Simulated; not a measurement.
# Ir4Hg4, r2SCAN: a self-consistent calculation at fixed positions

Program: an electronic-structure code (development build), plane waves with its own PAW datasets. The cell is a known structure type with other elements put in, at an estimated volume. It was generated, and needn't be a real material.

## Input

Lengths are in Å, energies in eV and positions fractional. Keys for the starting density, mixing and convergence are left out.

```yaml
crystal:
  lattice:
    - [6.88226962, 0.0, 0.0]
    - [0.0, 6.28303078, 0.0]
    - [0.0, 0.0, 3.79405685]
  atoms:
    - { symbol: Ir, position: [0.19, 0.007, 0.25] }
    - { symbol: Ir, position: [0.81, 0.993, 0.75] }
    - { symbol: Ir, position: [0.69, 0.493, 0.75] }
    - { symbol: Ir, position: [0.31, 0.507, 0.25] }
    - { symbol: Hg, position: [0.57, 0.19, 0.25] }
    - { symbol: Hg, position: [0.43, 0.81, 0.75] }
    - { symbol: Hg, position: [0.07, 0.31, 0.75] }
    - { symbol: Hg, position: [0.93, 0.69, 0.25] }
kpoints:
  mp_grid: { grid: [3, 3, 5], shift: [0.0, 0.0, 0.0] }
magnetization:
  spin_polarized: false
scf:
  occupations: { method: fermi_dirac, width: 0.0107 }
  lower_state_search: "off"
hamiltonian:
  pseudopotentials: { kind: paw }
  xc: r2scan
basis:
  ecutwfc: 500
```

## Result

- Free energy: -103098.3989 eV per cell, -12887.2999 eV per atom (its zero depends on the PAW datasets)
- Energy extrapolated to zero smearing: -103098.3968 eV per cell
- Valence electrons: 148
- k-points at the start of the run: 12
- Spin: not polarised

Electrons near each atom are the smooth valence density's integral over a sphere (radii in Å: Ir 1.40, Hg 1.40). The spheres may overlap, only waves up to 11 Å⁻¹ are summed, and the values aren't ionic charges.

| Atom | Electrons |
|---|---|
| Ir 1 | 15.72 |
| Ir 2 | 15.72 |
| Ir 3 | 15.72 |
| Ir 4 | 15.72 |
| Hg 5 | 18.70 |
| Hg 6 | 18.70 |
| Hg 7 | 18.70 |
| Hg 8 | 18.70 |

Long-wave Fourier components of the smooth valence density, as its integral over the cell times exp(-iG·r), in electrons:

| h k l | d, Å | Re | Im |
|---|---|---|---|
| 1 1 0 | 4.640 | -1.74 | 0.00 |
| 1 -1 0 | 4.640 | -1.74 | 0.00 |
| 2 0 0 | 3.441 | 2.44 | 0.00 |
| 1 0 1 | 3.323 | -17.5 | 0.00 |
| 1 0 -1 | 3.323 | 17.5 | 0.00 |
| 0 2 0 | 3.142 | 3.63 | 0.00 |
| 2 1 0 | 3.018 | -37.0 | 0.00 |
| 2 -1 0 | 3.018 | 37.0 | 0.00 |
| 1 1 1 | 2.937 | 40.6 | 0.00 |
| 1 1 -1 | 2.937 | -40.6 | 0.00 |
| 1 -1 1 | 2.937 | -40.6 | 0.00 |
| 1 -1 -1 | 2.937 | 40.6 | 0.00 |
| 1 2 0 | 2.858 | 10.9 | 0.00 |
| 1 -2 0 | 2.858 | -10.9 | 0.00 |

This state isn't known to be the ground state.
